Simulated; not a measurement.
# Zr2Zn4, PBE: a self-consistent calculation at fixed positions

Program: an electronic-structure code (development build), plane waves with its own PAW datasets. The cell matches entry 1540924 of the Crystallography Open Database, at 0.987 times its volume per atom.

## Input

Lengths are in Å, energies in eV and positions fractional. Keys for the starting density, mixing and convergence are left out.

```yaml
crystal:
  lattice:
    - [0.0, 3.681818, 3.681818]
    - [3.681818, 0.0, 3.681818]
    - [3.681818, 3.681818, 0.0]
  atoms:
    - { symbol: Zr, position: [0.0, 0.0, 0.0] }
    - { symbol: Zr, position: [0.25, 0.25, 0.25] }
    - { symbol: Zn, position: [0.625, 0.625, 0.625] }
    - { symbol: Zn, position: [0.125, 0.625, 0.625] }
    - { symbol: Zn, position: [0.625, 0.625, 0.125] }
    - { symbol: Zn, position: [0.625, 0.125, 0.625] }
kpoints:
  mp_grid: { grid: [4, 4, 4], shift: [0.0, 0.0, 0.0] }
magnetization:
  spin_polarized: false
scf:
  occupations: { method: fermi_dirac }
  lower_state_search: "off"
hamiltonian:
  pseudopotentials: { kind: paw }
  xc: pbe
basis:
  ecutwfc: 420
```

## Result

- Free energy: -21645.6070 eV per cell, -3607.6012 eV per atom (its zero depends on the PAW datasets)
- Energy extrapolated to zero smearing: -21645.4950 eV per cell
- Valence electrons: 72
- k-points at the start of the run: 8
- Spin: not polarised

Electrons near each atom are the smooth valence density's integral over a sphere (radii in Å: Zr 1.40, Zn 1.40). The spheres may overlap, only waves up to 11 Å⁻¹ are summed, and the values aren't ionic charges.

| Atom | Electrons |
|---|---|
| Zr 1 | 10.03 |
| Zr 2 | 10.03 |
| Zn 3 | 11.51 |
| Zn 4 | 11.51 |
| Zn 5 | 11.51 |
| Zn 6 | 11.51 |

Long-wave Fourier components of the smooth valence density, as its integral over the cell times exp(-iG·r), in electrons:

| h k l | d, Å | Re | Im |
|---|---|---|---|
| 0 0 1 | 4.251 | -5.79 | 5.79 |
| 0 1 0 | 4.251 | -5.79 | 5.79 |
| 1 0 0 | 4.251 | -5.79 | 5.79 |
| 1 1 1 | 4.251 | -5.79 | -5.79 |
| 0 1 -1 | 2.603 | 9.70 | 0.00 |
| 1 0 -1 | 2.603 | 9.70 | 0.00 |
| 1 1 2 | 2.603 | 9.70 | 0.00 |
| 1 2 1 | 2.603 | 9.70 | 0.00 |
| 1 -1 0 | 2.603 | 9.70 | 0.00 |
| 2 1 1 | 2.603 | 9.70 | 0.00 |
| 0 1 2 | 2.220 | 13.6 | 13.6 |
| 0 2 1 | 2.220 | 13.6 | 13.6 |
| 1 0 2 | 2.220 | 13.6 | 13.6 |
| 1 1 -1 | 2.220 | 13.6 | -13.6 |

This state isn't known to be the ground state.
